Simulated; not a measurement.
# HgCl2, r2SCAN: a self-consistent calculation at fixed positions

Program: an electronic-structure code (development build), plane waves with its own PAW datasets. The cell is a known structure type with other elements put in, at an estimated volume, with no exact symmetry. It was generated, and needn't be a real material.

## Input

Lengths are in Å, energies in eV and positions fractional. Keys for the starting density, mixing and convergence are left out.

```yaml
crystal:
  lattice:
    - [3.8857226, -0.09973003, 0.07121452]
    - [-2.02922958, 3.4832528, -0.08945681]
    - [0.17100112, -2.38795485, 6.43266891]
  atoms:
    - { symbol: Hg, position: [0.931352, 0.962026, 0.009412] }
    - { symbol: Cl, position: [0.199515, 0.435891, 0.690405] }
    - { symbol: Cl, position: [0.660761, 0.473588, 0.274339] }
kpoints:
  mp_grid: { grid: [6, 6, 3], shift: [0.0, 0.0, 0.5] }
magnetization:
  spin_polarized: false
scf:
  occupations: { method: fermi_dirac }
  lower_state_search: "off"
hamiltonian:
  pseudopotentials: { kind: paw }
  xc: r2scan
basis:
  ecutwfc: 500
```

## Result

- Free energy: -15996.3428 eV per cell, -5332.1143 eV per atom (its zero depends on the PAW datasets)
- Energy extrapolated to zero smearing: -15996.3428 eV per cell
- Valence electrons: 34
- k-points at the start of the run: 56
- Spin: not polarised

Electrons near each atom are the smooth valence density's integral over a sphere (radii in Å: Hg 1.40, Cl 1.28). The spheres may overlap, only waves up to 11 Å⁻¹ are summed, and the values aren't ionic charges.

| Atom | Electrons |
|---|---|
| Hg 1 | 18.23 |
| Cl 2 | 6.05 |
| Cl 3 | 6.08 |

Long-wave Fourier components of the smooth valence density, as the integral over the cell of the density times exp(-iG·r), in electrons:

| h k l | d, Å | Re | Im |
|---|---|---|---|
| 0 0 1 | 6.391 | 14.5 | -1.32 |
| 0 1 -1 | 3.393 | 14.2 | 4.20 |
| 1 -1 0 | 3.370 | 15.2 | 2.90 |
| 1 -1 1 | 3.296 | 5.69 | -0.28 |
| 1 0 0 | 3.267 | 11.2 | 5.13 |
| 0 1 0 | 3.199 | 5.53 | 0.98 |
| 0 0 2 | 3.196 | 6.53 | -3.04 |
| 1 0 -1 | 3.112 | 4.92 | 3.88 |
| 0 1 -2 | 2.829 | 17.0 | 4.53 |
| 1 -1 -1 | 2.742 | 16.5 | 3.12 |
| 1 0 1 | 2.742 | 15.9 | 7.33 |
| 1 -1 2 | 2.626 | 12.4 | 1.36 |
| 0 1 1 | 2.519 | 12.1 | 2.59 |
| 1 0 -2 | 2.486 | 11.8 | 6.09 |

This state isn't known to be the ground state.
